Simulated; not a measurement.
# Ni4Sb4S4, PBE: a self-consistent calculation at fixed positions

Program: an electronic-structure code (development build), plane waves with its own PAW datasets. The cell matches entry 9012259 of the Crystallography Open Database, at 0.977 times its volume per atom.

## Input

Lengths are in Å, energies in eV and positions fractional. Keys for the starting density, mixing and convergence are left out.

```yaml
crystal:
  lattice:
    - [5.88784, 0.0, 0.0]
    - [0.0, 5.88784, 0.0]
    - [0.0, 0.0, 5.88784]
  atoms:
    - { symbol: Ni, position: [0.98123, 0.98123, 0.98123] }
    - { symbol: Ni, position: [0.51877, 0.01877, 0.48123] }
    - { symbol: Ni, position: [0.48123, 0.51877, 0.01877] }
    - { symbol: Ni, position: [0.01877, 0.48123, 0.51877] }
    - { symbol: Sb, position: [0.62674, 0.62674, 0.62674] }
    - { symbol: Sb, position: [0.87326, 0.37326, 0.12674] }
    - { symbol: Sb, position: [0.12674, 0.87326, 0.37326] }
    - { symbol: Sb, position: [0.37326, 0.12674, 0.87326] }
    - { symbol: S, position: [0.38118, 0.38118, 0.38118] }
    - { symbol: S, position: [0.11882, 0.61882, 0.88118] }
    - { symbol: S, position: [0.88118, 0.11882, 0.61882] }
    - { symbol: S, position: [0.61882, 0.88118, 0.11882] }
kpoints:
  mp_grid: { grid: [3, 3, 3], shift: [0.0, 0.0, 0.0] }
magnetization:
  spin_polarized: false
scf:
  occupations: { method: fermi_dirac, width: 0.0192 }
  lower_state_search: "off"
hamiltonian:
  pseudopotentials: { kind: paw }
  xc: pbe
basis:
  ecutwfc: 420
```

## Result

- Free energy: -52908.6445 eV per cell, -4409.0537 eV per atom (its zero depends on the PAW datasets)
- Energy extrapolated to zero smearing: -52908.6418 eV per cell
- Valence electrons: 156
- k-points at the start of the run: 4
- Spin: not polarised

Electrons near each atom are the smooth valence density's integral over a sphere (radii in Å: Ni 1.38, Sb 1.40, S 1.32). The spheres may overlap, only waves up to 11 Å⁻¹ are summed, and the values aren't ionic charges.

| Atom | Electrons |
|---|---|
| Ni 1 | 17.97 |
| Ni 2 | 17.97 |
| Ni 3 | 17.97 |
| Ni 4 | 17.97 |
| Sb 5 | 13.17 |
| Sb 6 | 13.17 |
| Sb 7 | 13.17 |
| Sb 8 | 13.17 |
| S 9 | 5.44 |
| S 10 | 5.44 |
| S 11 | 5.44 |
| S 12 | 5.44 |

Long-wave Fourier components of the smooth valence density, as its integral over the cell times exp(-iG·r), in electrons:

| h k l | d, Å | Re | Im |
|---|---|---|---|
| 0 1 1 | 4.163 | 0.00 | -7.13 |
| 0 1 -1 | 4.163 | 0.00 | -7.13 |
| 1 0 1 | 4.163 | 0.00 | -7.13 |
| 1 0 -1 | 4.163 | 0.00 | 7.13 |
| 1 1 0 | 4.163 | 0.00 | -7.13 |
| 1 -1 0 | 4.163 | 0.00 | -7.13 |
| 1 1 1 | 3.399 | 38.2 | -10.4 |
| 1 1 -1 | 3.399 | 38.2 | 10.4 |
| 1 -1 1 | 3.399 | 38.2 | 10.4 |
| 1 -1 -1 | 3.399 | 38.2 | -10.4 |
| 0 0 2 | 2.944 | 52.6 | 0.00 |
| 0 2 0 | 2.944 | 52.6 | 0.00 |
| 2 0 0 | 2.944 | 52.6 | 0.00 |
| 0 1 2 | 2.633 | 0.00 | 27.7 |

This state isn't known to be the ground state.
